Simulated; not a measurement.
# Ga6Hf3, r2SCAN0: a self-consistent calculation at fixed positions

Program: an electronic-structure code (development build), plane waves with its own PAW datasets. The cell is a crystal's, with a point defect. It was generated, and needn't be a real material.

## Input

Lengths are in Å, energies in eV and positions fractional. Keys for the starting density, mixing and convergence are left out.

```yaml
crystal:
  lattice:
    - [-4.658798, 0.004381, 2.688628]
    - [4.678367, -0.013495, 2.722252]
    - [-0.003173, 6.751313, 2.694089]
  atoms:
    - { symbol: Ga, position: [0.615932, 0.614889, 0.025108] }
    - { symbol: Ga, position: [0.379765, 0.855056, 0.500366] }
    - { symbol: Hf, position: [0.680754, 0.068006, 0.092025] }
    - { symbol: Hf, position: [0.268015, 0.872436, 0.905411] }
    - { symbol: Hf, position: [0.628756, 0.494879, 0.384853] }
    - { symbol: Ga, position: [0.197882, 0.57082, 0.210614] }
    - { symbol: Ga, position: [0.786108, 0.442831, 0.781111] }
    - { symbol: Ga, position: [0.278415, 0.428007, 0.76985] }
    - { symbol: Ga, position: [0.215397, 0.081749, 0.268726] }
kpoints:
  mp_grid: { grid: [2, 2, 2], shift: [0, 0, 0] }
magnetization:
  spin_polarized: false
scf:
  occupations: { method: gaussian, width: 0.0422 }
hamiltonian:
  pseudopotentials: { kind: paw }
  xc: r2scan0
basis:
  ecutwfc: 500
```

## Result

The hybrid ran on the mesh above. Its free energy and density were then corrected to a 4×4×3 mesh, by adding the change that an r2SCAN run showed between the two meshes.

- Free energy: -69919.4037 eV per cell, -7768.8226 eV per atom (its zero depends on the PAW datasets)
- Valence electrons: 156
- k-points at the start of the run: 8
- Spin: not polarised

Electrons near each atom are the smooth valence density's integral over a sphere (radii in Å: Ga 1.40, Hf 1.40). The spheres may overlap, only waves up to 11 Å⁻¹ are summed, and the values aren't ionic charges.

| Atom | Electrons |
|---|---|
| Ga 1 | 12.69 |
| Ga 2 | 12.22 |
| Hf 3 | 24.39 |
| Hf 4 | 24.14 |
| Hf 5 | 23.90 |
| Ga 6 | 12.72 |
| Ga 7 | 12.36 |
| Ga 8 | 12.21 |
| Ga 9 | 12.36 |

Long-wave Fourier components of the smooth valence density, as its integral over the cell times exp(-iG·r), in electrons:

| h k l | d, Å | Re | Im |
|---|---|---|---|
| 0 0 1 | 6.756 | 26.9 | -17.1 |
| 1 -1 0 | 4.668 | -19.0 | -14.0 |
| 0 1 0 | 4.442 | -8.56 | 12.3 |
| 0 1 1 | 4.429 | 17.9 | -1.64 |
| 1 0 0 | 4.412 | -35.5 | -7.51 |
| 1 0 1 | 4.410 | 15.4 | 10.5 |
| 1 -1 1 | 3.848 | -14.8 | 1.87 |
| 1 -1 -1 | 3.834 | -22.3 | 22.7 |
| 0 0 2 | 3.378 | -0.56 | 19.2 |
| 0 1 -1 | 3.258 | 23.4 | 10.0 |
| 0 1 2 | 3.243 | 13.3 | 4.42 |
| 1 0 -1 | 3.242 | -9.39 | -6.73 |
| 1 0 2 | 3.239 | -6.58 | 12.7 |
| 1 -1 2 | 2.742 | 26.5 | 12.2 |

This state isn't known to be the ground state.
